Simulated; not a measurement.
# Cu2HoSi2, PBE: a self-consistent calculation at fixed positions

Program: an electronic-structure code (development build), plane waves with its own PAW datasets. The cell is a known structure type with other elements put in, at an estimated volume. It was generated, and needn't be a real material.

## Input

Lengths are in Å, energies in eV and positions fractional. Keys for the starting density, mixing and convergence are left out.

```yaml
crystal:
  lattice:
    - [0.0, 4.17929681, 0.0]
    - [4.17929681, 0.0, 0.0]
    - [2.0896484, 2.0896484, -4.7841981]
  atoms:
    - { symbol: Cu, position: [0.75, 0.25, 0.5] }
    - { symbol: Cu, position: [0.25, 0.75, 0.5] }
    - { symbol: Ho, position: [0.0, 0.0, 0.0] }
    - { symbol: Si, position: [0.375, 0.375, 0.25] }
    - { symbol: Si, position: [0.625, 0.625, 0.75] }
kpoints:
  mp_grid: { grid: [5, 5, 4], shift: [0.5, 0.5, 0.0] }
magnetization:
  spin_polarized: true
scf:
  occupations: { method: fermi_dirac }
hamiltonian:
  pseudopotentials: { kind: paw }
  xc: pbe
basis:
  ecutwfc: 420
```

## Result

- Free energy: -25843.9141 eV per cell, -5168.7828 eV per atom (its zero depends on the PAW datasets)
- Energy extrapolated to zero smearing: -25843.8488 eV per cell
- Valence electrons: 67
- k-points at the start of the run: 33
- Spin: collinear
- Total spin moment of the cell: about 3.5 μB

Electrons near each atom are the smooth valence density's integral over a sphere (radii in Å: Cu 1.40, Ho 1.40, Si 1.40). The spheres may overlap, only waves up to 11 Å⁻¹ are summed, and the values aren't ionic charges. The spin moments are the program's own, from other spheres that don't overlap.

| Atom | Electrons | Spin moment, μB |
|---|---|---|
| Cu 1 | 18.85 | -0.01 |
| Cu 2 | 18.85 | -0.01 |
| Ho 3 | 18.83 | 3.57 |
| Si 4 | 3.59 | -0.01 |
| Si 5 | 3.59 | -0.01 |

Long-wave Fourier components of the smooth valence density, as its integral over the cell times exp(-iG·r), in electrons:

| h k l | d, Å | Re | Im |
|---|---|---|---|
| 0 0 1 | 4.784 | -16.7 | 0.00 |
| 0 1 0 | 3.830 | 12.9 | 0.00 |
| 0 1 1 | 3.830 | 12.9 | 0.00 |
| 1 0 0 | 3.830 | 12.9 | 0.00 |
| 1 0 1 | 3.830 | 12.9 | 0.00 |
| 1 1 1 | 2.955 | -13.5 | 0.00 |
| 1 -1 0 | 2.955 | -13.6 | 0.00 |
| 0 1 2 | 2.535 | 12.7 | 0.00 |
| 0 1 -1 | 2.535 | 12.7 | 0.00 |
| 1 0 2 | 2.535 | 12.7 | 0.00 |
| 1 0 -1 | 2.535 | 12.7 | 0.00 |
| 1 1 0 | 2.514 | 38.3 | 0.00 |
| 1 1 2 | 2.514 | 38.3 | 0.00 |
| 1 -1 1 | 2.514 | 38.3 | 0.00 |

This state isn't known to be the ground state. An open f shell has many self-consistent states, and a run often ends in a higher one.
